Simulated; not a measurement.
# CsTm, HSE06: a self-consistent calculation at fixed positions

Program: an electronic-structure code (development build), plane waves with its own PAW datasets. The cell is a known structure type with other elements put in, at an estimated volume. It was generated, and needn't be a real material.

## Input

Lengths are in Å, energies in eV and positions fractional. Keys for the starting density, mixing and convergence are left out.

```yaml
crystal:
  lattice:
    - [0.0, 3.36924457, 3.36924457]
    - [3.36924457, 0.0, 3.36924457]
    - [3.36924457, 3.36924457, 0.0]
  atoms:
    - { symbol: Cs, position: [0.0, 0.0, 0.0] }
    - { symbol: Tm, position: [0.5, 0.5, 0.5], spin: 2.0 }
kpoints:
  mp_grid: { grid: [3, 3, 3], shift: [0, 0, 0] }
magnetization:
  spin_polarized: true
scf:
  occupations: { method: fermi_dirac }
hamiltonian:
  pseudopotentials: { kind: paw }
  xc: hse06
basis:
  ecutwfc: 420
```

## Result

The hybrid ran on the mesh above. Its free energy and density were then corrected to a 5×5×5 mesh, by adding the change that a PBE run showed between the two meshes.

- Free energy: -18583.7057 eV per cell, -9291.8529 eV per atom (its zero depends on the PAW datasets)
- Valence electrons: 32
- k-points at the start of the run: 4
- Spin: collinear
- Total spin moment of the cell: about 1.5 μB

Electrons near each atom are the smooth valence density's integral over a sphere (radii in Å: Cs 1.40, Tm 1.40). The spheres may overlap, only waves up to 11 Å⁻¹ are summed, and the values aren't ionic charges. The spin moments are the program's own, from other spheres that don't overlap.

| Atom | Electrons | Spin moment, μB |
|---|---|---|
| Cs 1 | 6.70 | 0.09 |
| Tm 2 | 20.95 | 1.18 |

Long-wave Fourier components of the smooth valence density, as its integral over the cell times exp(-iG·r), in electrons:

| h k l | d, Å | Re | Im |
|---|---|---|---|
| 0 0 1 | 3.890 | -13.5 | 0.00 |
| 0 1 0 | 3.890 | -13.5 | 0.00 |
| 1 0 0 | 3.890 | -13.5 | 0.00 |
| 1 1 1 | 3.890 | -13.5 | 0.00 |
| 0 1 1 | 3.369 | 20.3 | 0.00 |
| 1 0 1 | 3.369 | 20.3 | 0.00 |
| 1 1 0 | 3.369 | 20.3 | 0.00 |
| 0 1 -1 | 2.382 | 15.3 | 0.00 |
| 1 0 -1 | 2.382 | 15.3 | 0.00 |
| 1 1 2 | 2.382 | 15.3 | 0.00 |
| 1 2 1 | 2.382 | 15.3 | 0.00 |
| 1 -1 0 | 2.382 | 15.3 | 0.00 |
| 2 1 1 | 2.382 | 15.3 | 0.00 |
| 0 1 2 | 2.032 | -11.3 | 0.00 |

This state isn't known to be the ground state. A hybrid can settle in a wrong state on a partly filled d or f shell, so these values are doubtful.
